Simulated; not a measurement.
# Au2Na4, PBE with spin-orbit coupling: a self-consistent calculation at fixed positions

Program: an electronic-structure code (development build), plane waves with its own PAW datasets. The cell matches entry 1510247 of the Crystallography Open Database, at 1.004 times its volume per atom.

## Input

Lengths are in Å, energies in eV and positions fractional. Keys for the starting density, mixing and convergence are left out.

```yaml
crystal:
  lattice:
    - [0.0, 0.0, 5.528628]
    - [3.712951, -3.712951, 2.764314]
    - [3.712951, 3.712951, -2.764314]
  atoms:
    - { symbol: Au, position: [0.25, 0.0, 0.0] }
    - { symbol: Au, position: [0.75, 0.0, 0.0] }
    - { symbol: Na, position: [0.658, 0.5, 0.816] }
    - { symbol: Na, position: [0.158, 0.184, 0.5] }
    - { symbol: Na, position: [0.342, 0.5, 0.184] }
    - { symbol: Na, position: [0.842, 0.816, 0.5] }
kpoints:
  mp_grid: { grid: [4, 4, 4], shift: [0.0, 0.5, 0.5] }
magnetization:
  noncollinear: true
  spin_orbit: true
scf:
  occupations: { method: fermi_dirac }
hamiltonian:
  pseudopotentials: { kind: paw_fr }
  xc: pbe
basis:
  ecutwfc: 420
```

## Result

- Free energy: -32321.0690 eV per cell, -5386.8448 eV per atom (its zero depends on the PAW datasets)
- Energy extrapolated to zero smearing: -32321.0406 eV per cell
- Valence electrons: 74
- k-points at the start of the run: 64 (the crystal's symmetry wasn't imposed)
- Spin: spinor wavefunctions, with every site's spin moment under 0.01 μB

Electrons near each atom are the smooth valence density's integral over a sphere (radii in Å: Au 1.40, Na 1.40). The spheres may overlap, only waves up to 11 Å⁻¹ are summed, and the values aren't ionic charges.

| Atom | Electrons |
|---|---|
| Au 1 | 17.79 |
| Au 2 | 17.79 |
| Na 3 | 8.29 |
| Na 4 | 8.29 |
| Na 5 | 8.29 |
| Na 6 | 8.29 |

Long-wave Fourier components of the smooth valence density, as its integral over the cell times exp(-iG·r), in electrons:

| h k l | d, Å | Re | Im |
|---|---|---|---|
| 0 0 1 | 5.251 | 22.9 | 0.00 |
| 0 1 0 | 5.251 | 22.9 | 0.00 |
| 0 1 1 | 3.713 | 15.9 | 0.00 |
| 0 1 -1 | 3.713 | 15.9 | 0.00 |
| 1 0 1 | 2.847 | -19.9 | 0.00 |
| 1 0 -2 | 2.847 | 19.9 | 0.00 |
| 1 1 1 | 2.847 | 19.9 | 0.00 |
| 1 1 -2 | 2.847 | -19.9 | 0.00 |
| 1 2 0 | 2.847 | -19.9 | 0.00 |
| 1 2 -1 | 2.847 | 19.9 | 0.00 |
| 1 -1 0 | 2.847 | 19.9 | 0.00 |
| 1 -1 -1 | 2.847 | -19.9 | 0.00 |
| 2 1 -1 | 2.764 | 4.08 | 0.00 |
| 0 0 2 | 2.626 | 24.4 | 0.00 |

This state isn't known to be the ground state.
